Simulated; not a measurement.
# Ba2ZrWO6, PBE: a self-consistent calculation at fixed positions

Program: an electronic-structure code (development build), plane waves with its own PAW datasets. The cell is a known structure type with other elements put in, then strained and with its atoms displaced. It was generated, and needn't be a real material.

## Input

Lengths are in Å, energies in eV and positions fractional. Keys for the starting density, mixing and convergence are left out.

```yaml
crystal:
  lattice:
    - [-0.026545, 3.839082, 3.903232]
    - [3.924302, -0.099287, 3.975974]
    - [3.8773, 3.864822, -0.052285]
  atoms:
    - { symbol: Ba, position: [0.26034, 0.247942, 0.247671] }
    - { symbol: Ba, position: [0.748642, 0.736384, 0.755485] }
    - { symbol: Zr, position: [0.025807, 0.99245, 0.999079] }
    - { symbol: W, position: [0.508057, 0.494935, 0.50665] }
    - { symbol: O, position: [0.717245, 0.275972, 0.272805] }
    - { symbol: O, position: [0.259296, 0.728243, 0.258537] }
    - { symbol: O, position: [0.258363, 0.742795, 0.730004] }
    - { symbol: O, position: [0.738779, 0.269323, 0.737709] }
    - { symbol: O, position: [0.259262, 0.252292, 0.75125] }
    - { symbol: O, position: [0.737094, 0.740451, 0.256129] }
kpoints:
  mp_grid: { grid: [4, 4, 4], shift: [0.0, 0.0, 0.5] }
magnetization:
  spin_polarized: false
scf:
  occupations: { method: fermi_dirac }
  lower_state_search: "off"
hamiltonian:
  pseudopotentials: { kind: paw }
  xc: pbe
basis:
  ecutwfc: 420
```

## Result

- Free energy: -29882.2024 eV per cell, -2988.2202 eV per atom (its zero depends on the PAW datasets)
- Energy extrapolated to zero smearing: -29882.1561 eV per cell
- Valence electrons: 82
- k-points at the start of the run: 32
- Spin: not polarised

Electrons near each atom are the smooth valence density's integral over a sphere (radii in Å: Ba 1.40, Zr 1.40, W 1.40, O 0.95). The spheres may overlap, only waves up to 11 Å⁻¹ are summed, and the values aren't ionic charges.

| Atom | Electrons |
|---|---|
| Ba 1 | 7.54 |
| Ba 2 | 7.54 |
| Zr 3 | 10.97 |
| W 4 | 14.53 |
| O 5 | 5.92 |
| O 6 | 5.89 |
| O 7 | 5.90 |
| O 8 | 5.91 |
| O 9 | 5.87 |
| O 10 | 5.84 |

Long-wave Fourier components of the smooth valence density, as its integral over the cell times exp(-iG·r), in electrons:

| h k l | d, Å | Re | Im |
|---|---|---|---|
| 0 1 0 | 4.619 | -5.02 | 0.13 |
| 0 0 1 | 4.545 | -3.65 | 0.46 |
| 1 0 0 | 4.507 | -5.00 | -0.95 |
| 1 1 1 | 4.465 | -3.24 | -0.31 |
| 1 1 0 | 3.964 | 16.9 | -1.32 |
| 0 1 1 | 3.913 | 17.1 | 0.78 |
| 1 0 1 | 3.900 | 16.7 | -1.26 |
| 0 1 -1 | 2.825 | 9.91 | 0.29 |
| 1 2 1 | 2.792 | 9.68 | 0.25 |
| 1 -1 0 | 2.788 | 9.81 | -3.39 |
| 1 0 -1 | 2.778 | 9.69 | -2.15 |
| 2 1 1 | 2.737 | 8.91 | -2.00 |
| 1 1 2 | 2.737 | 9.27 | -1.64 |
| 1 2 0 | 2.413 | -1.59 | -0.28 |

This state isn't known to be the ground state.
